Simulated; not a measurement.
# Bi2Sb6, PBE: a self-consistent calculation at fixed positions

Program: an electronic-structure code (development build), plane waves with its own PAW datasets. The cell is disordered. It was generated, and needn't be a real material.

## Input

Lengths are in Å, energies in eV and positions fractional. Keys for the starting density, mixing and convergence are left out.

```yaml
crystal:
  lattice:
    - [6.467222, -0.306765, 1.317924]
    - [-0.230718, 6.699574, 0.378816]
    - [0.329608, -1.156365, 5.649009]
  atoms:
    - { symbol: Bi, position: [0.319238, 0.675822, 0.138647] }
    - { symbol: Bi, position: [0.289007, 0.193963, 0.124562] }
    - { symbol: Sb, position: [0.883296, 0.020245, 0.484066] }
    - { symbol: Sb, position: [0.742765, 0.438237, 0.039246] }
    - { symbol: Sb, position: [0.557682, 0.667642, 0.548842] }
    - { symbol: Sb, position: [0.965364, 0.472543, 0.505914] }
    - { symbol: Sb, position: [0.142852, 0.852723, 0.765011] }
    - { symbol: Sb, position: [0.705582, 0.973057, 0.038095] }
kpoints:
  mp_grid: { grid: [3, 3, 3], shift: [0.0, 0.5, 0.5] }
magnetization:
  spin_polarized: false
scf:
  occupations: { method: cold, width: 0.0226 }
  lower_state_search: "off"
hamiltonian:
  pseudopotentials: { kind: paw }
  xc: pbe
basis:
  ecutwfc: 420
```

## Result

- Free energy: -63697.2425 eV per cell, -7962.1553 eV per atom (its zero depends on the PAW datasets)
- Energy extrapolated to zero smearing: -63697.2428 eV per cell
- Valence electrons: 120
- k-points at the start of the run: 14
- Spin: not polarised

Electrons near each atom are the smooth valence density's integral over a sphere (radii in Å: Bi 1.40, Sb 1.40). The spheres may overlap, only waves up to 11 Å⁻¹ are summed, and the values aren't ionic charges.

| Atom | Electrons |
|---|---|
| Bi 1 | 12.80 |
| Bi 2 | 12.82 |
| Sb 3 | 13.03 |
| Sb 4 | 12.97 |
| Sb 5 | 13.05 |
| Sb 6 | 13.06 |
| Sb 7 | 13.08 |
| Sb 8 | 13.04 |

Long-wave Fourier components of the smooth valence density, as its integral over the cell times exp(-iG·r), in electrons:

| h k l | d, Å | Re | Im |
|---|---|---|---|
| 0 1 0 | 6.638 | 0.95 | 14.6 |
| 1 0 0 | 6.376 | 5.72 | 7.65 |
| 0 0 1 | 5.527 | 4.91 | -8.28 |
| 1 0 1 | 4.825 | -19.1 | 2.84 |
| 1 -1 0 | 4.674 | -0.83 | 7.48 |
| 0 1 -1 | 4.557 | 18.9 | -13.2 |
| 1 1 0 | 4.527 | 12.0 | -9.77 |
| 1 -1 1 | 4.194 | 4.23 | -15.2 |
| 0 1 1 | 3.993 | -5.98 | -3.71 |
| 1 0 -1 | 3.734 | -14.6 | -14.6 |
| 1 1 1 | 3.665 | 2.74 | 16.1 |
| 1 1 -1 | 3.359 | -2.95 | -1.56 |
| 0 2 0 | 3.319 | 14.8 | -0.94 |
| 2 0 0 | 3.188 | -15.6 | 2.50 |

This state isn't known to be the ground state.
